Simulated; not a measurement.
# Cr2Te2, PBE +U: a self-consistent calculation at fixed positions

Program: an electronic-structure code (development build), plane waves with its own PAW datasets. The cell is a known structure type with other elements put in, at an estimated volume. It was generated, and needn't be a real material.

## Input

Lengths are in Å, energies in eV and positions fractional. Keys for the starting density, mixing and convergence are left out.

```yaml
crystal:
  lattice:
    - [5.74511733, 2.87255866, 2.87255866]
    - [2.87255866, 5.74511733, 2.87255866]
    - [2.87255866, 2.87255866, 5.74511733]
  atoms:
    - { symbol: Cr, position: [0.0, 0.0, 0.0], spin: 4.0 }
    - { symbol: Cr, position: [0.5, 0.5, 0.5], spin: 4.0 }
    - { symbol: Te, position: [0.25, 0.25, 0.25] }
    - { symbol: Te, position: [0.75, 0.75, 0.75] }
kpoints:
  mp_grid: { grid: [5, 5, 5], shift: [0.0, 0.0, 0.0] }
magnetization:
  spin_polarized: true
scf:
  occupations: { method: fermi_dirac, width: 0.0216 }
hamiltonian:
  pseudopotentials: { kind: paw }
  xc: pbe
  hubbard:
    projectors: all-electron-ortho-atomic
    sites: [{ species: Cr, l: d, u_eff: 1.71 }]
basis:
  ecutwfc: 420
```

## Result

- Free energy: -20713.9792 eV per cell, -5178.4948 eV per atom (its zero depends on the PAW datasets)
- Energy extrapolated to zero smearing: -20713.9758 eV per cell
- Valence electrons: 60
- k-points at the start of the run: 19
- Spin: collinear
- Total spin moment of the cell: about 8.0 μB

Electrons near each atom are the smooth valence density's integral over a sphere (radii in Å: Cr 1.40, Te 1.40). The spheres may overlap, only waves up to 11 Å⁻¹ are summed, and the values aren't ionic charges. The spin moments are the program's own, from other spheres that don't overlap.

| Atom | Electrons | Spin moment, μB |
|---|---|---|
| Cr 1 | 12.98 | 3.88 |
| Cr 2 | 12.98 | 3.88 |
| Te 3 | 14.21 | -0.20 |
| Te 4 | 14.21 | -0.20 |

Long-wave Fourier components of the smooth valence density, as its integral over the cell times exp(-iG·r), in electrons:

| h k l | d, Å | Re | Im |
|---|---|---|---|
| 0 1 1 | 3.317 | -0.48 | 0.00 |
| 1 0 1 | 3.317 | -0.48 | 0.00 |
| 1 1 0 | 3.317 | -0.48 | 0.00 |
| 2 2 2 | 3.317 | -0.48 | 0.00 |
| 1 1 2 | 2.873 | 36.3 | 0.00 |
| 1 2 1 | 2.873 | 36.3 | 0.00 |
| 2 1 1 | 2.873 | 36.3 | 0.00 |
| 0 1 -1 | 2.031 | 25.8 | 0.00 |
| 1 0 -1 | 2.031 | 25.8 | 0.00 |
| 1 -1 0 | 2.031 | 25.8 | 0.00 |
| 2 3 3 | 2.031 | 25.8 | 0.00 |
| 3 2 3 | 2.031 | 25.8 | 0.00 |
| 3 3 2 | 2.031 | 25.8 | 0.00 |
| 0 2 0 | 1.732 | 1.67 | 0.00 |

This state isn't known to be the ground state.
